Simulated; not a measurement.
# CuS2, a composed functional: a self-consistent calculation at fixed positions

Program: an electronic-structure code (development build), plane waves with its own PAW datasets. The cell is a known structure type with other elements put in, at an estimated volume. It was generated, and needn't be a real material.

## Input

Lengths are in Å, energies in eV and positions fractional. Keys for the starting density, mixing and convergence are left out.

```yaml
crystal:
  lattice:
    - [2.941657, 1.705461, 0.0]
    - [2.941657, -1.705461, 0.0]
    - [1.084841, 0.0, -11.71651]
  atoms:
    - { symbol: Cu, position: [0.0, 0.0, 0.0], spin: 1.0 }
    - { symbol: S, position: [0.6888, 0.6888, 0.8779] }
    - { symbol: S, position: [0.3112, 0.3112, 0.1221] }
kpoints:
  mp_grid: { grid: [6, 6, 2], shift: [0, 0, 0] }
magnetization:
  spin_polarized: true
scf:
  occupations: { method: fermi_dirac }
hamiltonian:
  pseudopotentials: { kind: paw }
  xc: { exchange: pbe, correlation: pbe, exx: { coeff: 0.19 } }
basis:
  ecutwfc: 420
```

## Result

- Free energy: -8427.9469 eV per cell, -2809.3156 eV per atom (its zero depends on the PAW datasets)
- Energy extrapolated to zero smearing: -8427.9357 eV per cell
- Valence electrons: 31
- k-points at the start of the run: 26
- Spin: collinear
- Total spin moment of the cell: about 1.4 μB

Electrons near each atom are the smooth valence density's integral over a sphere (radii in Å: Cu 1.40, S 1.32). The spheres may overlap, only waves up to 11 Å⁻¹ are summed, and the values aren't ionic charges. The spin moments are the program's own, from other spheres that don't overlap.

| Atom | Electrons | Spin moment, μB |
|---|---|---|
| Cu 1 | 18.57 | 0.43 |
| S 2 | 5.08 | 0.36 |
| S 3 | 5.08 | 0.36 |

Long-wave Fourier components of the smooth valence density, as the integral over the cell of the density times exp(-iG·r), in electrons:

| h k l | d, Å | Re | Im |
|---|---|---|---|
| 0 0 1 | 11.716 | 26.7 | 0.00 |
| 0 0 2 | 5.858 | 17.8 | 0.00 |
| 0 0 3 | 3.905 | 11.2 | 0.00 |
| 0 1 0 | 2.948 | 12.5 | 0.00 |
| 1 0 0 | 2.948 | 12.5 | 0.00 |
| 1 1 0 | 2.929 | 10.8 | 0.00 |
| 0 0 4 | 2.929 | 9.56 | 0.00 |
| 1 1 1 | 2.905 | 14.1 | 0.00 |
| 0 1 1 | 2.890 | 9.87 | 0.00 |
| 1 0 1 | 2.890 | 9.87 | 0.00 |
| 0 1 -1 | 2.828 | 15.8 | 0.00 |
| 1 0 -1 | 2.828 | 15.8 | 0.00 |
| 1 1 -1 | 2.782 | 9.57 | 0.00 |
| 1 1 2 | 2.722 | 16.6 | 0.00 |

This state isn't known to be the ground state.
